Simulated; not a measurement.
# TiAs2, a composed functional: a self-consistent calculation at fixed positions

Program: an electronic-structure code (development build), plane waves with its own PAW datasets. The cell is a known structure type with other elements put in, at an estimated volume. It was generated, and needn't be a real material.

## Input

Lengths are in Å, energies in eV and positions fractional. Keys for the starting density, mixing and convergence are left out.

```yaml
crystal:
  lattice:
    - [3.4026479, 0.0, 0.0]
    - [-1.70132344, 2.94678155, 0.0]
    - [0.0, 0.0, 5.85395966]
  atoms:
    - { symbol: Ti, position: [0.0, 0.0, 0.0] }
    - { symbol: As, position: [0.6667, 0.3333, 0.2628] }
    - { symbol: As, position: [0.3333, 0.6667, 0.7372] }
kpoints:
  mp_grid: { grid: [6, 6, 3], shift: [0.0, 0.0, 0.0] }
magnetization:
  spin_polarized: false
scf:
  occupations: { method: cold, width: 0.1177 }
  lower_state_search: "off"
hamiltonian:
  pseudopotentials: { kind: paw }
  xc: { exchange: r2scan, correlation: pbe }
basis:
  ecutwfc: 500
```

## Result

- Free energy: -12232.9144 eV per cell, -4077.6381 eV per atom (its zero depends on the PAW datasets)
- Energy extrapolated to zero smearing: -12232.9120 eV per cell
- Valence electrons: 42
- k-points at the start of the run: 34
- Spin: not polarised

Electrons near each atom are the smooth valence density's integral over a sphere (radii in Å: Ti 1.40, As 1.40). The spheres may overlap, only waves up to 11 Å⁻¹ are summed, and the values aren't ionic charges.

| Atom | Electrons |
|---|---|
| Ti 1 | 11.24 |
| As 2 | 14.10 |
| As 3 | 14.10 |

Long-wave Fourier components of the smooth valence density, as its integral over the cell times exp(-iG·r), in electrons:

| h k l | d, Å | Re | Im |
|---|---|---|---|
| 0 0 1 | 5.854 | 8.12 | 0.00 |
| 0 1 0 | 2.947 | -2.73 | 0.00 |
| 1 0 0 | 2.947 | -2.73 | 0.00 |
| 1 -1 0 | 2.947 | -2.74 | 0.00 |
| 0 0 2 | 2.927 | -12.4 | 0.00 |
| 0 1 1 | 2.632 | -8.61 | 0.00 |
| 0 1 -1 | 2.632 | 23.0 | 0.00 |
| 1 0 1 | 2.632 | 23.0 | 0.00 |
| 1 0 -1 | 2.632 | -8.61 | 0.00 |
| 1 -1 1 | 2.632 | -8.61 | 0.00 |
| 1 -1 -1 | 2.632 | 23.0 | 0.00 |
| 0 1 2 | 2.077 | 14.3 | 0.00 |
| 0 1 -2 | 2.077 | 10.4 | 0.00 |
| 1 0 2 | 2.077 | 10.4 | 0.00 |

This state isn't known to be the ground state.
